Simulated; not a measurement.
# Pt3Ce, PBE: a self-consistent calculation at fixed positions

Program: an electronic-structure code (development build), plane waves with its own PAW datasets. The cell is a crystal's, with a point defect. It was generated, and needn't be a real material.

## Input

Lengths are in Å, energies in eV and positions fractional. Keys for the starting density, mixing and convergence are left out.

```yaml
crystal:
  lattice:
    - [4.185897, -0.008402, -0.000465]
    - [-0.008402, 4.19743, 0.019737]
    - [-0.000465, 0.019737, 4.228085]
  atoms:
    - { symbol: Pt, position: [0.056953, 0.969056, 0.023212] }
    - { symbol: Pt, position: [0.049646, 0.517319, 0.537008] }
    - { symbol: Ce, position: [0.551526, 0.002966, 0.51704] }
    - { symbol: Pt, position: [0.465986, 0.571731, 0.999395] }
kpoints:
  mp_grid: { grid: [4, 4, 4], shift: [0.0, 0.5, 0.5] }
magnetization:
  spin_polarized: false
scf:
  occupations: { method: fermi_dirac }
  lower_state_search: "off"
hamiltonian:
  pseudopotentials: { kind: paw }
  xc: pbe
basis:
  ecutwfc: 420
```

## Result

- Free energy: -44147.2384 eV per cell, -11036.8096 eV per atom (its zero depends on the PAW datasets)
- Energy extrapolated to zero smearing: -44147.1748 eV per cell
- Valence electrons: 66
- k-points at the start of the run: 32
- Spin: not polarised

Electrons near each atom are the smooth valence density's integral over a sphere (radii in Å: Pt 1.40, Ce 1.40). The spheres may overlap, only waves up to 11 Å⁻¹ are summed, and the values aren't ionic charges.

| Atom | Electrons |
|---|---|
| Pt 1 | 17.11 |
| Pt 2 | 17.01 |
| Ce 3 | 9.53 |
| Pt 4 | 17.18 |

Long-wave Fourier components of the smooth valence density, as its integral over the cell times exp(-iG·r), in electrons:

| h k l | d, Å | Re | Im |
|---|---|---|---|
| 0 0 1 | 4.228 | 6.91 | 1.99 |
| 0 1 0 | 4.197 | -5.44 | 10.0 |
| 1 0 0 | 4.186 | 5.79 | -9.68 |
| 0 1 1 | 2.993 | 6.76 | 2.14 |
| 1 0 -1 | 2.975 | -6.37 | -4.58 |
| 1 0 1 | 2.974 | -6.24 | -3.82 |
| 1 -1 0 | 2.970 | 2.85 | 4.53 |
| 0 1 -1 | 2.965 | 6.71 | 9.22 |
| 1 1 0 | 2.958 | 6.98 | 1.52 |
| 1 -1 -1 | 2.438 | 26.1 | 1.57 |
| 1 1 1 | 2.431 | 25.9 | -11.1 |
| 1 -1 1 | 2.422 | 23.5 | -4.92 |
| 1 1 -1 | 2.416 | 27.8 | -4.45 |
| 0 0 2 | 2.114 | 21.8 | -5.50 |

This state isn't known to be the ground state.
